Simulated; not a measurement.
# H8Pt2Na4, r2SCAN: a self-consistent calculation at fixed positions

Program: an electronic-structure code (development build), plane waves with its own PAW datasets. The cell is strained, with displaced atoms. It was generated, and needn't be a real material.

## Input

Lengths are in Å, energies in eV and positions fractional. Keys for the starting density, mixing and convergence are left out.

```yaml
crystal:
  lattice:
    - [0.000437, 5.306504, 6.848426]
    - [2.656052, -2.658727, 3.428625]
    - [2.662827, 2.662333, -3.431082]
  atoms:
    - { symbol: H, position: [0.091996, 0.104864, 0.337132] }
    - { symbol: H, position: [0.575008, 0.629473, 0.833259] }
    - { symbol: H, position: [0.10243, 0.655483, 0.884106] }
    - { symbol: H, position: [0.589035, 0.212062, 0.378915] }
    - { symbol: H, position: [0.389225, 0.38847, 0.17243] }
    - { symbol: H, position: [0.895399, 0.874478, 0.679391] }
    - { symbol: H, position: [0.371792, 0.8328, 0.601372] }
    - { symbol: H, position: [0.909327, 0.30811, 0.136138] }
    - { symbol: Pt, position: [0.968199, 0.970891, 0.963674] }
    - { symbol: Pt, position: [0.480526, 0.514055, 0.536346] }
    - { symbol: Na, position: [0.406071, 0.850738, 0.104999] }
    - { symbol: Na, position: [0.875666, 0.401827, 0.646972] }
    - { symbol: Na, position: [0.116498, 0.664796, 0.418012] }
    - { symbol: Na, position: [0.642234, 0.136153, 0.891846] }
kpoints:
  mp_grid: { grid: [2, 4, 4], shift: [0.5, 0.5, 0.0] }
magnetization:
  spin_polarized: false
scf:
  occupations: { method: gaussian, width: 0.2408 }
  lower_state_search: "off"
hamiltonian:
  pseudopotentials: { kind: paw }
  xc: r2scan
basis:
  ecutwfc: 500
```

## Result

- Free energy: -31159.3100 eV per cell, -2225.6650 eV per atom (its zero depends on the PAW datasets)
- Energy extrapolated to zero smearing: -31159.3100 eV per cell
- Valence electrons: 80
- k-points at the start of the run: 16
- Spin: not polarised

Electrons near each atom are the smooth valence density's integral over a sphere (radii in Å: H 0.66, Pt 1.40, Na 1.40). The spheres may overlap, only waves up to 11 Å⁻¹ are summed, and the values aren't ionic charges.

| Atom | Electrons |
|---|---|
| H 1 | 0.63 |
| H 2 | 0.86 |
| H 3 | 0.68 |
| H 4 | 0.76 |
| H 5 | 0.67 |
| H 6 | 1.00 |
| H 7 | 0.72 |
| H 8 | 0.76 |
| Pt 9 | 17.62 |
| Pt 10 | 17.58 |
| Na 11 | 8.31 |
| Na 12 | 8.27 |
| Na 13 | 8.25 |
| Na 14 | 8.27 |

Long-wave Fourier components of the smooth valence density, as the integral over the cell of the density times exp(-iG·r), in electrons:

| h k l | d, Å | Re | Im |
|---|---|---|---|
| 1 0 0 | 8.390 | -0.18 | 3.09 |
| 0 0 1 | 4.498 | 0.62 | 8.92 |
| 0 1 0 | 4.492 | -0.89 | 6.33 |
| 1 0 -1 | 4.204 | 24.1 | 4.50 |
| 0 1 -1 | 4.204 | 29.8 | 1.32 |
| 1 1 -1 | 4.201 | 0.20 | -2.41 |
| 1 1 0 | 4.200 | 29.4 | 5.57 |
| 2 0 0 | 4.195 | 30.3 | 8.64 |
| 1 0 1 | 3.762 | -3.54 | 8.71 |
| 1 -1 0 | 3.757 | -1.98 | 2.43 |
| 1 -1 1 | 3.432 | 0.12 | 5.63 |
| 2 1 -1 | 3.427 | 1.48 | 12.8 |
| 2 0 -1 | 3.294 | 2.30 | 1.22 |
| 2 1 0 | 3.293 | -2.32 | 5.74 |

This state isn't known to be the ground state.
